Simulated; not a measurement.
# NdB2Ru3In2C2N4, r2SCAN: a self-consistent calculation at fixed positions

Program: an electronic-structure code (development build), plane waves with its own PAW datasets. The cell is a stack of two films. It was generated, and needn't be a real material.

## Input

Lengths are in Å, energies in eV and positions fractional. Keys for the starting density, mixing and convergence are left out.

```yaml
crystal:
  lattice:
    - [5.339194, -0.013849, -0.026246]
    - [-0.008391, 3.26301, -0.032916]
    - [-0.055084, -0.114016, 11.25543]
  atoms:
    - { symbol: Nd, position: [0.79655, 0.896368, 0.053718] }
    - { symbol: B, position: [0.792456, 0.89002, 0.333423] }
    - { symbol: B, position: [0.298849, 0.891723, 0.194333] }
    - { symbol: Ru, position: [0.018086, 0.383395, 0.264832] }
    - { symbol: Ru, position: [0.293438, 0.38946, 0.067411] }
    - { symbol: Ru, position: [0.53829, 0.428494, 0.27549] }
    - { symbol: In, position: [0.365503, 0.990003, 0.550227] }
    - { symbol: In, position: [0.125027, 0.556701, 0.81755] }
    - { symbol: C, position: [0.862474, 0.486331, 0.539755] }
    - { symbol: C, position: [0.620874, 0.95513, 0.827826] }
    - { symbol: "N", position: [0.624416, 0.504946, 0.521283] }
    - { symbol: "N", position: [0.401039, 0.085017, 0.772254] }
    - { symbol: "N", position: [0.101739, 0.541692, 0.590681] }
    - { symbol: "N", position: [0.86262, 0.991404, 0.867513] }
kpoints:
  mp_grid: { grid: [4, 6, 2], shift: [0.5, 0.5, 0.5] }
magnetization:
  spin_polarized: false
scf:
  occupations: { method: fermi_dirac, width: 0.0302 }
  lower_state_search: standard
hamiltonian:
  pseudopotentials: { kind: paw }
  xc: r2scan
basis:
  ecutwfc: 500
```

## Result

- Free energy: -38587.8179 eV per cell, -2756.2727 eV per atom (its zero depends on the PAW datasets)
- Energy extrapolated to zero smearing: -38587.7958 eV per cell
- Valence electrons: 122
- k-points at the start of the run: 24
- Spin: not polarised

Electrons near each atom are the smooth valence density's integral over a sphere (radii in Å: Nd 1.40, B 1.15, Ru 1.40, In 1.40, C 1.06, N 1.02). The spheres may overlap, only waves up to 11 Å⁻¹ are summed, and the values aren't ionic charges.

| Atom | Electrons |
|---|---|
| Nd 1 | 11.73 |
| B 2 | 2.80 |
| B 3 | 2.94 |
| Ru 4 | 15.33 |
| Ru 5 | 15.25 |
| Ru 6 | 15.34 |
| In 7 | 11.57 |
| In 8 | 11.57 |
| C 9 | 4.51 |
| C 10 | 4.38 |
| N 11 | 5.27 |
| N 12 | 5.06 |
| N 13 | 5.08 |
| N 14 | 5.27 |

Long-wave Fourier components of the smooth valence density, as its integral over the cell times exp(-iG·r), in electrons:

| h k l | d, Å | Re | Im |
|---|---|---|---|
| 0 0 1 | 11.253 | 8.59 | -15.3 |
| 0 0 2 | 5.627 | -7.89 | -6.40 |
| 1 0 0 | 5.339 | -0.48 | -10.6 |
| 1 0 -1 | 4.842 | 0.66 | -3.67 |
| 1 0 1 | 4.805 | 14.7 | 2.61 |
| 1 0 -2 | 3.892 | 4.60 | -4.45 |
| 1 0 2 | 3.854 | -15.5 | 6.71 |
| 0 0 3 | 3.751 | -9.56 | 14.4 |
| 0 1 0 | 3.263 | -16.9 | -8.53 |
| 0 1 -1 | 3.151 | 14.7 | -16.7 |
| 0 1 1 | 3.117 | -10.6 | 15.5 |
| 1 0 -3 | 3.084 | 3.99 | 3.02 |
| 1 0 3 | 3.055 | -4.72 | 8.51 |
| 0 1 -2 | 2.848 | 13.5 | 8.45 |

This state isn't known to be the ground state.
